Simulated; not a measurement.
# Cd4Ge4Ho4, PBE: a self-consistent calculation at fixed positions

Program: an electronic-structure code (development build), plane waves with its own PAW datasets. The cell is a known structure type with other elements put in, then strained and with its atoms displaced. It was generated, and needn't be a real material.

## Input

Lengths are in Å, energies in eV and positions fractional. Keys for the starting density, mixing and convergence are left out.

```yaml
crystal:
  lattice:
    - [7.740799, -0.051585, 0.095842]
    - [-0.030122, 4.530553, 0.057012]
    - [0.110862, 0.112937, 8.535278]
  atoms:
    - { symbol: Cd, position: [0.142997, 0.264785, 0.073508] }
    - { symbol: Cd, position: [0.347041, 0.769973, 0.567873] }
    - { symbol: Cd, position: [0.627676, 0.256807, 0.407458] }
    - { symbol: Cd, position: [0.868047, 0.680658, 0.932458] }
    - { symbol: Ge, position: [0.291688, 0.265679, 0.408701] }
    - { symbol: Ge, position: [0.238451, 0.725782, 0.877865] }
    - { symbol: Ge, position: [0.786726, 0.210558, 0.106614] }
    - { symbol: Ge, position: [0.710185, 0.83465, 0.58408] }
    - { symbol: Ho, position: [0.011885, 0.213105, 0.656911] }
    - { symbol: Ho, position: [0.446285, 0.737775, 0.167311] }
    - { symbol: Ho, position: [0.52818, 0.196762, 0.785874] }
    - { symbol: Ho, position: [0.975071, 0.82524, 0.28745] }
kpoints:
  mp_grid: { grid: [3, 4, 2], shift: [0.0, 0.0, 0.5] }
magnetization:
  spin_polarized: false
scf:
  occupations: { method: fermi_dirac }
  lower_state_search: "off"
hamiltonian:
  pseudopotentials: { kind: paw }
  xc: pbe
basis:
  ecutwfc: 420
```

## Result

- Free energy: -95470.0853 eV per cell, -7955.8404 eV per atom (its zero depends on the PAW datasets)
- Energy extrapolated to zero smearing: -95468.6640 eV per cell
- Valence electrons: 220
- k-points at the start of the run: 12
- Spin: not polarised

Electrons near each atom are the smooth valence density's integral over a sphere (radii in Å: Cd 1.40, Ge 1.40, Ho 1.40). The spheres may overlap, only waves up to 11 Å⁻¹ are summed, and the values aren't ionic charges.

| Atom | Electrons |
|---|---|
| Cd 1 | 18.82 |
| Cd 2 | 18.87 |
| Cd 3 | 18.90 |
| Cd 4 | 18.77 |
| Ge 5 | 12.96 |
| Ge 6 | 12.87 |
| Ge 7 | 12.94 |
| Ge 8 | 12.98 |
| Ho 9 | 18.88 |
| Ho 10 | 18.88 |
| Ho 11 | 18.90 |
| Ho 12 | 18.96 |

Long-wave Fourier components of the smooth valence density, as the integral over the cell of the density times exp(-iG·r), in electrons:

| h k l | d, Å | Re | Im |
|---|---|---|---|
| 0 0 1 | 8.531 | -2.79 | -3.36 |
| 1 0 0 | 7.738 | -1.01 | -4.41 |
| 1 0 1 | 5.806 | 22.5 | -3.21 |
| 1 0 -1 | 5.660 | 21.3 | 3.40 |
| 0 1 0 | 4.529 | 14.6 | -3.43 |
| 0 0 2 | 4.266 | 6.70 | -12.1 |
| 0 1 1 | 4.044 | -13.0 | 10.1 |
| 0 1 -1 | 3.958 | -16.6 | 6.29 |
| 1 -1 0 | 3.933 | -7.05 | 8.18 |
| 1 1 0 | 3.885 | 7.42 | 6.29 |
| 2 0 0 | 3.869 | 6.64 | 9.86 |
| 1 0 2 | 3.777 | -3.20 | -8.59 |
| 1 0 -2 | 3.696 | 7.45 | 3.87 |
| 1 -1 -1 | 3.584 | -3.95 | 12.4 |

This state isn't known to be the ground state. Spin polarisation was switched off, and a magnetic state may lie much lower.
